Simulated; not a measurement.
# Si4Pd4Y4, PBE: a self-consistent calculation at fixed positions

Program: an electronic-structure code (development build), plane waves with its own PAW datasets. The cell is a crystal's, with a point defect. It was generated, and needn't be a real material.

## Input

Lengths are in Å, energies in eV and positions fractional. Keys for the starting density, mixing and convergence are left out.

```yaml
crystal:
  lattice:
    - [6.391167, 3.636092, 0.070678]
    - [-2.156632, 3.681547, -0.000602]
    - [0.06272, 0.034987, 7.529809]
  atoms:
    - { symbol: Si, position: [0.171976, 0.493965, 0.770717] }
    - { symbol: Pd, position: [0.660691, 0.988351, 0.771265] }
    - { symbol: Si, position: [0.337597, 0.996808, 0.275049] }
    - { symbol: Si, position: [0.834458, 0.506269, 0.269967] }
    - { symbol: "Y", position: [0.004492, 0.997775, 0.996869] }
    - { symbol: "Y", position: [0.496438, 0.500318, 0.004095] }
    - { symbol: "Y", position: [0.998021, 0.990384, 0.49147] }
    - { symbol: "Y", position: [0.495436, 0.499004, 0.50122] }
    - { symbol: Si, position: [0.166444, 0.489884, 0.235813] }
    - { symbol: Pd, position: [0.678734, 0.004914, 0.229044] }
    - { symbol: Pd, position: [0.331974, 0.009642, 0.730522] }
    - { symbol: Pd, position: [0.829857, 0.498087, 0.742409] }
kpoints:
  mp_grid: { grid: [3, 4, 3], shift: [0.0, 0.5, 0.5] }
magnetization:
  spin_polarized: false
scf:
  occupations: { method: cold, width: 0.0942 }
  lower_state_search: "off"
hamiltonian:
  pseudopotentials: { kind: paw }
  xc: pbe
basis:
  ecutwfc: 420
```

## Result

- Free energy: -45838.3212 eV per cell, -3819.8601 eV per atom (its zero depends on the PAW datasets)
- Energy extrapolated to zero smearing: -45838.3239 eV per cell
- Valence electrons: 132
- k-points at the start of the run: 18
- Spin: not polarised

Electrons near each atom are the smooth valence density's integral over a sphere (radii in Å: Si 1.40, Pd 1.40, Y 1.40). The spheres may overlap, only waves up to 11 Å⁻¹ are summed, and the values aren't ionic charges.

| Atom | Electrons |
|---|---|
| Si 1 | 3.46 |
| Pd 2 | 17.55 |
| Si 3 | 3.41 |
| Si 4 | 3.52 |
| Y 5 | 8.87 |
| Y 6 | 8.86 |
| Y 7 | 8.87 |
| Y 8 | 8.87 |
| Si 9 | 3.44 |
| Pd 10 | 17.50 |
| Pd 11 | 17.54 |
| Pd 12 | 17.49 |

Long-wave Fourier components of the smooth valence density, as its integral over the cell times exp(-iG·r), in electrons:

| h k l | d, Å | Re | Im |
|---|---|---|---|
| 0 0 1 | 7.529 | 1.38 | 26.3 |
| 1 0 0 | 7.351 | -13.1 | 22.9 |
| 1 0 1 | 5.311 | -0.31 | 2.01 |
| 1 0 -1 | 5.210 | -1.83 | 5.69 |
| 0 1 0 | 4.266 | 24.3 | -0.02 |
| 0 0 2 | 3.764 | -33.5 | -2.78 |
| 0 1 -1 | 3.712 | 2.47 | 0.14 |
| 0 1 1 | 3.712 | 1.80 | -0.35 |
| 1 -1 0 | 3.710 | -2.38 | -0.15 |
| 2 0 0 | 3.676 | -6.03 | 0.89 |
| 1 1 0 | 3.670 | -4.86 | 0.69 |
| 1 0 2 | 3.377 | 9.15 | -17.9 |
| 1 -1 1 | 3.341 | 19.3 | -5.06 |
| 2 0 1 | 3.328 | -17.9 | -15.6 |

This state isn't known to be the ground state.
